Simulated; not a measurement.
# Si2Ru2As2O2, PBE with spin-orbit coupling: a self-consistent calculation at fixed positions

Program: an electronic-structure code (development build), plane waves with its own PAW datasets. The cell is a known structure type with other elements put in, then strained and with its atoms displaced. It was generated, and needn't be a real material.

## Input

Lengths are in Å, energies in eV and positions fractional. Keys for the starting density, mixing and convergence are left out.

```yaml
crystal:
  lattice:
    - [3.789718, -0.068409, -0.061384]
    - [-0.068409, 3.739403, 0.051028]
    - [-0.123076, 0.102313, 7.733521]
  atoms:
    - { symbol: Si, position: [0.236, 0.259554, 0.152067] }
    - { symbol: Si, position: [0.761597, 0.74038, 0.869077] }
    - { symbol: Ru, position: [0.693629, 0.267534, 0.490832], spin: 2, spin_axis: [-0.01591, 0.01323, 0.99979] }
    - { symbol: Ru, position: [0.271581, 0.770488, 0.501691], spin: -2, spin_axis: [-0.01591, 0.01323, 0.99979] }
    - { symbol: As, position: [0.215869, 0.253756, 0.679132] }
    - { symbol: As, position: [0.738094, 0.736723, 0.339982] }
    - { symbol: O, position: [0.774051, 0.223252, 0.991649] }
    - { symbol: O, position: [0.223101, 0.744513, 0.010765] }
kpoints:
  mp_grid: { grid: [5, 5, 3], shift: [0.0, 0.0, 0.5] }
magnetization:
  noncollinear: true
  spin_orbit: true
scf:
  occupations: { method: fermi_dirac, width: 0.011 }
hamiltonian:
  pseudopotentials: { kind: paw_fr }
  xc: pbe
basis:
  ecutwfc: 420
```

## Result

- Free energy: -23874.2007 eV per cell, -2984.2751 eV per atom (its zero depends on the PAW datasets)
- Energy extrapolated to zero smearing: -23874.1999 eV per cell
- Valence electrons: 82
- k-points at the start of the run: 75
- Spin: spinor wavefunctions, with every site's spin moment under 0.01 μB

Electrons near each atom are the smooth valence density's integral over a sphere (radii in Å: Si 1.40, Ru 1.40, As 1.40, O 0.95). The spheres may overlap, only waves up to 11 Å⁻¹ are summed, and the values aren't ionic charges.

| Atom | Electrons |
|---|---|
| Si 1 | 2.98 |
| Si 2 | 3.12 |
| Ru 3 | 16.08 |
| Ru 4 | 15.99 |
| As 5 | 14.67 |
| As 6 | 15.28 |
| O 7 | 5.59 |
| O 8 | 5.59 |

Long-wave Fourier components of the smooth valence density, as its integral over the cell times exp(-iG·r), in electrons:

| h k l | d, Å | Re | Im |
|---|---|---|---|
| 0 0 1 | 7.729 | -27.4 | -0.23 |
| 0 0 2 | 3.864 | 20.2 | 2.54 |
| 1 0 0 | 3.786 | -2.17 | -0.36 |
| 0 1 0 | 3.737 | -0.55 | 0.02 |
| 1 0 -1 | 3.443 | -10.5 | -3.45 |
| 0 1 1 | 3.399 | 17.6 | -0.28 |
| 1 0 1 | 3.359 | 22.8 | 2.40 |
| 0 1 -1 | 3.330 | -15.5 | -1.57 |
| 1 0 -2 | 2.748 | 15.2 | 4.03 |
| 0 1 2 | 2.722 | -13.7 | 1.54 |
| 1 -1 0 | 2.708 | -4.86 | -1.01 |
| 1 0 2 | 2.663 | -22.4 | -1.10 |
| 0 1 -2 | 2.652 | 15.6 | 2.68 |
| 1 1 0 | 2.613 | 5.18 | -2.50 |

This state isn't known to be the ground state.
